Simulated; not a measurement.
# Mn2, r2SCAN: a self-consistent calculation at fixed positions

Program: an electronic-structure code (development build), plane waves with its own PAW datasets. The system is an isolated atom, molecule or cluster in a periodic box.

## Input

Lengths are in Å, energies in eV and positions fractional. Keys for the starting density, mixing and convergence are left out.

```yaml
crystal:
  lattice:
    - [9.781935, 0.0, 0.0]
    - [0.0, 12.991077, 0.0]
    - [0.0, 0.0, 11.803355]
  atoms:
    - { symbol: Mn, position: [0.589768, 0.705893, 0.723283] }
    - { symbol: Mn, position: [0.539551, 0.500857, 0.630372] }
kpoints:
  mp_grid: { grid: [1, 1, 1], shift: [0.0, 0.0, 0.0] }
magnetization:
  spin_polarized: false
scf:
  occupations: { method: fermi_dirac }
  lower_state_search: "off"
hamiltonian:
  pseudopotentials: { kind: paw }
  xc: r2scan
basis:
  ecutwfc: 500
```

## Result

- Free energy: -7792.8154 eV per cell, -3896.4077 eV per atom (its zero depends on the PAW datasets)
- Energy extrapolated to zero smearing: -7792.7544 eV per cell
- Valence electrons: 30
- k-points at the start of the run: 1
- Spin: not polarised

Electrons near each atom are the smooth valence density's integral over a sphere (radii in Å: Mn 1.40). The spheres may overlap, only waves up to 11 Å⁻¹ are summed, and the values aren't ionic charges.

| Atom | Electrons |
|---|---|
| Mn 1 | 13.76 |
| Mn 2 | 13.76 |

Long-wave Fourier components of the smooth valence density, as its integral over the cell times exp(-iG·r), in electrons:

| h k l | d, Å | Re | Im |
|---|---|---|---|
| 0 1 0 | 12.991 | -18.7 | 14.2 |
| 0 0 1 | 11.803 | -12.4 | 25.0 |
| 1 0 0 | 9.782 | -26.0 | 11.2 |
| 0 1 1 | 8.736 | -3.23 | -16.8 |
| 0 1 -1 | 8.736 | 23.8 | 11.8 |
| 1 1 0 | 7.814 | 9.68 | -17.1 |
| 1 -1 0 | 7.814 | 24.1 | 5.98 |
| 1 0 1 | 7.532 | 1.35 | -25.1 |
| 1 0 -1 | 7.532 | 21.0 | 17.9 |
| 1 1 1 | 6.516 | 7.21 | 10.6 |
| 1 1 -1 | 6.516 | -23.7 | -1.31 |
| 1 -1 1 | 6.516 | -17.2 | 20.3 |
| 1 -1 -1 | 6.516 | -4.21 | -19.1 |
| 0 2 0 | 6.495 | 2.14 | -7.67 |

A later search on this cell and these settings reached a state 17 meV per atom lower, so the state above isn't the ground state.
